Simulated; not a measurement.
# Sm2O2Cl2, LC-ωPBE: a self-consistent calculation at fixed positions

Program: an electronic-structure code (development build), plane waves with its own PAW datasets. The cell is a known structure type with other elements put in, at an estimated volume. It was generated, and needn't be a real material.

## Input

Lengths are in Å, energies in eV and positions fractional. Keys for the starting density, mixing and convergence are left out.

```yaml
crystal:
  lattice:
    - [4.121318, 0.0, 0.0]
    - [0.0, 4.121318, 0.0]
    - [0.0, 0.0, 6.977066]
  atoms:
    - { symbol: Sm, position: [0.0, 0.5, 0.18], spin: 5.0 }
    - { symbol: Sm, position: [0.5, 0.0, 0.82], spin: 5.0 }
    - { symbol: O, position: [0.0, 0.0, 0.0] }
    - { symbol: O, position: [0.5, 0.5, 0.0] }
    - { symbol: Cl, position: [0.0, 0.5, 0.64] }
    - { symbol: Cl, position: [0.5, 0.0, 0.36] }
kpoints:
  mp_grid: { grid: [5, 5, 3], shift: [0, 0, 0] }
magnetization:
  spin_polarized: true
scf:
  occupations: { method: fermi_dirac }
hamiltonian:
  pseudopotentials: { kind: paw }
  xc: lc_wpbe
basis:
  ecutwfc: 420
```

## Result

- Free energy: -19789.3664 eV per cell, -3298.2277 eV per atom (its zero depends on the PAW datasets)
- Energy extrapolated to zero smearing: -19789.3664 eV per cell
- Valence electrons: 58
- k-points at the start of the run: 12
- Spin: collinear
- Total spin moment of the cell: about 10.0 μB

Electrons near each atom are the smooth valence density's integral over a sphere (radii in Å: Sm 1.40, O 0.95, Cl 1.28). The spheres may overlap, only waves up to 11 Å⁻¹ are summed, and the values aren't ionic charges. The spin moments are the program's own, from other spheres that don't overlap.

| Atom | Electrons | Spin moment, μB |
|---|---|---|
| Sm 1 | 13.38 | 4.92 |
| Sm 2 | 13.38 | 4.92 |
| O 3 | 5.70 | -0.04 |
| O 4 | 5.70 | -0.04 |
| Cl 5 | 6.26 | -0.01 |
| Cl 6 | 6.26 | -0.01 |

Long-wave Fourier components of the smooth valence density, as its integral over the cell times exp(-iG·r), in electrons:

| h k l | d, Å | Re | Im |
|---|---|---|---|
| 0 0 1 | 6.977 | 15.5 | 0.00 |
| 0 1 1 | 3.549 | 0.00 | 11.1 |
| 0 1 -1 | 3.549 | 0.00 | -11.1 |
| 1 0 1 | 3.549 | 0.00 | -11.1 |
| 1 0 -1 | 3.549 | 0.00 | 11.1 |
| 0 0 2 | 3.489 | -3.82 | 0.00 |
| 1 1 0 | 2.914 | -14.4 | 0.00 |
| 1 -1 0 | 2.914 | -14.4 | 0.01 |
| 1 1 1 | 2.689 | 5.82 | 0.00 |
| 1 1 -1 | 2.689 | 5.82 | 0.00 |
| 1 -1 1 | 2.689 | 5.81 | 0.01 |
| 1 -1 -1 | 2.689 | 5.81 | 0.01 |
| 0 1 2 | 2.663 | -0.01 | 17.4 |
| 0 1 -2 | 2.663 | 0.01 | -17.4 |

This state isn't known to be the ground state. A hybrid can settle in a wrong state on a partly filled d or f shell, so these values are doubtful.
